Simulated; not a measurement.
# Cu2Ag2S2Na4Mg2Sn2, PBE: a self-consistent calculation at fixed positions

Program: an electronic-structure code (development build), plane waves with its own PAW datasets. The cell is a stack of two films. It was generated, and needn't be a real material.

## Input

Lengths are in Å, energies in eV and positions fractional. Keys for the starting density, mixing and convergence are left out.

```yaml
crystal:
  lattice:
    - [4.408225, 0.024852, -0.066273]
    - [-2.092625, 3.777133, 0.178567]
    - [-0.285656, 0.721345, 19.601193]
  atoms:
    - { symbol: Cu, position: [0.061547, 0.355151, 0.1256] }
    - { symbol: Cu, position: [0.220471, 0.215295, 0.27732] }
    - { symbol: Ag, position: [0.631825, 0.790397, 0.046539] }
    - { symbol: Ag, position: [0.640698, 0.758126, 0.201549] }
    - { symbol: S, position: [0.469172, 0.025475, 0.110121] }
    - { symbol: S, position: [0.840351, 0.535867, 0.2868] }
    - { symbol: Na, position: [0.195916, 0.432653, 0.710688] }
    - { symbol: Na, position: [0.467206, 0.151407, 0.381878] }
    - { symbol: Na, position: [0.104218, 0.418824, 0.954942] }
    - { symbol: Na, position: [0.48523, 0.142771, 0.619726] }
    - { symbol: Mg, position: [0.815115, 0.780534, 0.498296] }
    - { symbol: Mg, position: [0.775317, 0.753668, 0.833044] }
    - { symbol: Sn, position: [0.196231, 0.485986, 0.500098] }
    - { symbol: Sn, position: [0.460712, 0.154389, 0.817757] }
kpoints:
  mp_grid: { grid: [5, 5, 1], shift: [0.5, 0.5, 0.0] }
magnetization:
  spin_polarized: false
scf:
  occupations: { method: fermi_dirac }
  lower_state_search: "off"
hamiltonian:
  pseudopotentials: { kind: paw }
  xc: pbe
basis:
  ecutwfc: 420
```

## Result

- Free energy: -52073.3071 eV per cell, -3719.5219 eV per atom (its zero depends on the PAW datasets)
- Energy extrapolated to zero smearing: -52073.2253 eV per cell
- Valence electrons: 172
- k-points at the start of the run: 13
- Spin: not polarised

Electrons near each atom are the smooth valence density's integral over a sphere (radii in Å: Cu 1.40, Ag 1.40, S 1.32, Na 1.40, Mg 1.40, Sn 1.40). The spheres may overlap, only waves up to 11 Å⁻¹ are summed, and the values aren't ionic charges.

| Atom | Electrons |
|---|---|
| Cu 1 | 18.40 |
| Cu 2 | 18.38 |
| Ag 3 | 18.38 |
| Ag 4 | 18.33 |
| S 5 | 5.78 |
| S 6 | 5.43 |
| Na 7 | 8.31 |
| Na 8 | 8.44 |
| Na 9 | 8.25 |
| Na 10 | 8.25 |
| Mg 11 | 9.26 |
| Mg 12 | 9.26 |
| Sn 13 | 12.48 |
| Sn 14 | 12.48 |

Long-wave Fourier components of the smooth valence density, as its integral over the cell times exp(-iG·r), in electrons:

| h k l | d, Å | Re | Im |
|---|---|---|---|
| 0 0 1 | 19.552 | 17.1 | -32.6 |
| 0 0 2 | 9.776 | -11.0 | -16.7 |
| 0 0 3 | 6.517 | -27.0 | -4.10 |
| 0 0 4 | 4.888 | 13.0 | -19.9 |
| 0 0 5 | 3.910 | -12.9 | -17.6 |
| 1 0 0 | 3.868 | -11.2 | -7.53 |
| 1 0 1 | 3.802 | -0.16 | 9.57 |
| 1 0 -1 | 3.787 | 0.79 | 19.9 |
| 0 1 0 | 3.781 | -8.74 | -10.9 |
| 0 1 1 | 3.766 | -1.94 | 10.7 |
| 1 -1 0 | 3.746 | 25.9 | 30.6 |
| 1 -1 -1 | 3.724 | -16.9 | 46.0 |
| 0 1 -1 | 3.661 | 1.12 | 10.2 |
| 1 -1 1 | 3.636 | 20.8 | 7.85 |

This state isn't known to be the ground state.
